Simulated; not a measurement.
# Ag4Lu4I2, PBE: a self-consistent calculation at fixed positions

Program: an electronic-structure code (development build), plane waves with its own PAW datasets. The cell is a known structure type with other elements put in, at an estimated volume. It was generated, and needn't be a real material.

## Input

Lengths are in Å, energies in eV and positions fractional. Keys for the starting density, mixing and convergence are left out.

```yaml
crystal:
  lattice:
    - [8.224476, 0.0, 0.0]
    - [0.0, 8.224476, 0.0]
    - [0.0, 0.0, 3.805838]
  atoms:
    - { symbol: Ag, position: [0.3717, 0.8717, 0.0] }
    - { symbol: Ag, position: [0.1283, 0.3717, 0.0] }
    - { symbol: Ag, position: [0.6283, 0.1283, 0.0] }
    - { symbol: Ag, position: [0.8717, 0.6283, 0.0] }
    - { symbol: Lu, position: [0.1684, 0.6684, 0.5] }
    - { symbol: Lu, position: [0.3316, 0.1684, 0.5] }
    - { symbol: Lu, position: [0.8316, 0.3316, 0.5] }
    - { symbol: Lu, position: [0.6684, 0.8316, 0.5] }
    - { symbol: I, position: [0.0, 0.0, 0.0] }
    - { symbol: I, position: [0.5, 0.5, 0.0] }
kpoints:
  mp_grid: { grid: [3, 3, 5], shift: [0.5, 0.5, 0.5] }
magnetization:
  spin_polarized: false
scf:
  occupations: { method: fermi_dirac, width: 0.0129 }
  lower_state_search: "off"
hamiltonian:
  pseudopotentials: { kind: paw }
  xc: pbe
basis:
  ecutwfc: 420
```

## Result

- Free energy: -104319.8428 eV per cell, -10431.9843 eV per atom (its zero depends on the PAW datasets)
- Energy extrapolated to zero smearing: -104319.8396 eV per cell
- Valence electrons: 210
- k-points at the start of the run: 9
- Spin: not polarised

Electrons near each atom are the smooth valence density's integral over a sphere (radii in Å: Ag 1.40, Lu 1.40, I 1.40). The spheres may overlap, only waves up to 11 Å⁻¹ are summed, and the values aren't ionic charges.

| Atom | Electrons |
|---|---|
| Ag 1 | 18.13 |
| Ag 2 | 18.13 |
| Ag 3 | 18.13 |
| Ag 4 | 18.13 |
| Lu 5 | 22.70 |
| Lu 6 | 22.70 |
| Lu 7 | 22.70 |
| Lu 8 | 22.70 |
| I 9 | 15.04 |
| I 10 | 15.04 |

Long-wave Fourier components of the smooth valence density, as its integral over the cell times exp(-iG·r), in electrons:

| h k l | d, Å | Re | Im |
|---|---|---|---|
| 1 1 0 | 5.816 | -24.8 | 0.00 |
| 1 -1 0 | 5.816 | -24.8 | 0.00 |
| 0 2 0 | 4.112 | -18.6 | 0.00 |
| 2 0 0 | 4.112 | -18.6 | 0.00 |
| 0 0 1 | 3.806 | 5.45 | 0.00 |
| 1 2 0 | 3.678 | -15.1 | 0.00 |
| 1 -2 0 | 3.678 | 15.1 | 0.00 |
| 2 1 0 | 3.678 | 15.1 | 0.00 |
| 2 -1 0 | 3.678 | -15.1 | 0.00 |
| 1 1 1 | 3.184 | 13.1 | 0.00 |
| 1 1 -1 | 3.184 | 13.1 | 0.00 |
| 1 -1 1 | 3.184 | 13.1 | 0.00 |
| 1 -1 -1 | 3.184 | 13.1 | 0.00 |
| 2 2 0 | 2.908 | 38.2 | 0.00 |

This state isn't known to be the ground state.
